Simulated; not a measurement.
# As11Ru2O4, r2SCAN: a self-consistent calculation at fixed positions

Program: an electronic-structure code (development build), plane waves with its own PAW datasets. The cell is a crystal's, with a point defect. It was generated, and needn't be a real material.

## Input

Lengths are in Å, energies in eV and positions fractional. Keys for the starting density, mixing and convergence are left out.

```yaml
crystal:
  lattice:
    - [11.42526, -0.092447, 0.001174]
    - [-1.246186, 5.593651, 0.016711]
    - [-0.05973, -1.154598, 5.718452]
  atoms:
    - { symbol: As, position: [0.040793, 0.763261, 0.674952] }
    - { symbol: As, position: [0.463507, 0.24103, 0.327859] }
    - { symbol: As, position: [0.952371, 0.228145, 0.310527] }
    - { symbol: As, position: [0.152468, 0.967337, 0.216008] }
    - { symbol: As, position: [0.65054, 0.939694, 0.188118] }
    - { symbol: As, position: [0.345346, 0.045561, 0.8061] }
    - { symbol: As, position: [0.846367, 0.047464, 0.802059] }
    - { symbol: Ru, position: [0.002387, 0.007227, 0.013346] }
    - { symbol: Ru, position: [0.496376, 0.997729, 0.006501] }
    - { symbol: O, position: [0.272987, 0.43229, 0.557403] }
    - { symbol: O, position: [0.777747, 0.434714, 0.556248] }
    - { symbol: O, position: [0.232036, 0.565469, 0.442813] }
    - { symbol: O, position: [0.729491, 0.563548, 0.443502] }
    - { symbol: As, position: [0.118202, 0.323312, 0.910294] }
    - { symbol: As, position: [0.605728, 0.327123, 0.904687] }
    - { symbol: As, position: [0.385099, 0.670921, 0.088048] }
    - { symbol: As, position: [0.889156, 0.68623, 0.08534] }
kpoints:
  mp_grid: { grid: [2, 4, 3], shift: [0.0, 0.5, 0.0] }
magnetization:
  spin_polarized: false
scf:
  occupations: { method: fermi_dirac, width: 0.0716 }
  lower_state_search: "off"
hamiltonian:
  pseudopotentials: { kind: paw }
  xc: r2scan
basis:
  ecutwfc: 500
```

## Result

- Free energy: -67538.9781 eV per cell, -3972.8811 eV per atom (its zero depends on the PAW datasets)
- Energy extrapolated to zero smearing: -67538.8682 eV per cell
- Valence electrons: 221
- k-points at the start of the run: 12
- Spin: not polarised

Electrons near each atom are the smooth valence density's integral over a sphere (radii in Å: As 1.40, Ru 1.40, O 0.95). The spheres may overlap, only waves up to 11 Å⁻¹ are summed, and the values aren't ionic charges.

| Atom | Electrons |
|---|---|
| As 1 | 13.84 |
| As 2 | 13.93 |
| As 3 | 14.13 |
| As 4 | 14.05 |
| As 5 | 14.00 |
| As 6 | 14.01 |
| As 7 | 13.92 |
| Ru 8 | 16.83 |
| Ru 9 | 16.41 |
| O 10 | 5.83 |
| O 11 | 5.79 |
| O 12 | 5.84 |
| O 13 | 5.79 |
| As 14 | 13.99 |
| As 15 | 13.93 |
| As 16 | 14.03 |
| As 17 | 14.12 |

Long-wave Fourier components of the smooth valence density, as its integral over the cell times exp(-iG·r), in electrons:

| h k l | d, Å | Re | Im |
|---|---|---|---|
| 1 0 0 | 11.116 | 13.2 | -4.59 |
| 0 0 1 | 5.722 | 50.7 | -13.2 |
| 2 0 0 | 5.558 | 30.4 | 7.58 |
| 0 1 0 | 5.476 | 37.4 | -13.2 |
| 1 -1 0 | 5.436 | 1.97 | -11.8 |
| 1 0 -1 | 5.201 | -9.02 | -7.97 |
| 1 0 1 | 4.981 | -2.83 | 10.7 |
| 1 1 0 | 4.516 | 4.82 | 10.8 |
| 2 -1 0 | 4.449 | 36.0 | 11.1 |
| 0 1 -1 | 4.409 | 30.9 | 8.38 |
| 1 -1 1 | 4.319 | 14.0 | 4.50 |
| 2 0 -1 | 4.097 | 33.2 | 9.45 |
| 1 1 -1 | 3.909 | 7.31 | -7.09 |
| 2 0 1 | 3.885 | 26.2 | -12.2 |

This state isn't known to be the ground state.
